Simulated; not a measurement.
# FeLiO2, a composed functional: a self-consistent calculation at fixed positions

Program: an electronic-structure code (development build), plane waves with its own PAW datasets. The cell is a known structure type with other elements put in, at an estimated volume. It was generated, and needn't be a real material.

## Input

Lengths are in Å, energies in eV and positions fractional. Keys for the starting density, mixing and convergence are left out.

```yaml
crystal:
  lattice:
    - [2.969717, 0.0, 0.0]
    - [-1.484859, 2.571854, 0.0]
    - [-1.484859, 0.857285, 4.687305]
  atoms:
    - { symbol: Fe, position: [0.0, 0.0, 0.0], spin: 4.0 }
    - { symbol: Li, position: [0.5, 0.5, 0.5] }
    - { symbol: O, position: [0.25, 0.75, 0.75] }
    - { symbol: O, position: [0.75, 0.25, 0.25] }
kpoints:
  mp_grid: { grid: [7, 7, 4], shift: [0, 0, 0] }
magnetization:
  spin_polarized: true
scf:
  occupations: { method: fermi_dirac }
hamiltonian:
  pseudopotentials: { kind: paw }
  xc:
    exchange: hjs_pbesol
    correlation: pbesol
    exx: { coeff: 0.348, omega: 0.227 }
basis:
  ecutwfc: 420
```

## Result

- Free energy: -5793.0902 eV per cell, -1448.2726 eV per atom (its zero depends on the PAW datasets)
- Energy extrapolated to zero smearing: -5793.0902 eV per cell
- Valence electrons: 31
- k-points at the start of the run: 60
- Spin: collinear
- Total spin moment of the cell: about 5.0 μB

Electrons near each atom are the smooth valence density's integral over a sphere (radii in Å: Fe 1.40, Li 1.40, O 0.95). The spheres may overlap, only waves up to 11 Å⁻¹ are summed, and the values aren't ionic charges. The spin moments are the program's own, from other spheres that don't overlap.

| Atom | Electrons | Spin moment, μB |
|---|---|---|
| Fe 1 | 15.53 | 4.12 |
| Li 2 | 3.58 | 0.01 |
| O 3 | 5.74 | 0.32 |
| O 4 | 5.74 | 0.32 |

Long-wave Fourier components of the smooth valence density, as its integral over the cell times exp(-iG·r), in electrons:

| h k l | d, Å | Re | Im |
|---|---|---|---|
| 0 0 1 | 4.687 | 11.0 | 0.00 |
| 0 1 0 | 2.530 | 8.29 | 0.00 |
| 1 -1 -1 | 2.530 | 8.29 | 0.00 |
| 1 0 0 | 2.530 | 8.29 | 0.00 |
| 0 1 1 | 2.415 | 3.75 | 0.00 |
| 1 0 -1 | 2.415 | 3.75 | 0.00 |
| 1 -1 0 | 2.415 | 3.75 | 0.00 |
| 0 0 2 | 2.344 | 3.81 | 0.00 |
| 0 1 -1 | 2.076 | 16.5 | 0.00 |
| 1 0 1 | 2.076 | 16.5 | 0.00 |
| 1 -1 -2 | 2.076 | 16.5 | 0.00 |
| 0 1 2 | 1.898 | 6.45 | 0.00 |
| 1 0 -2 | 1.898 | 6.45 | 0.00 |
| 1 -1 1 | 1.898 | 6.45 | 0.00 |

This state isn't known to be the ground state.
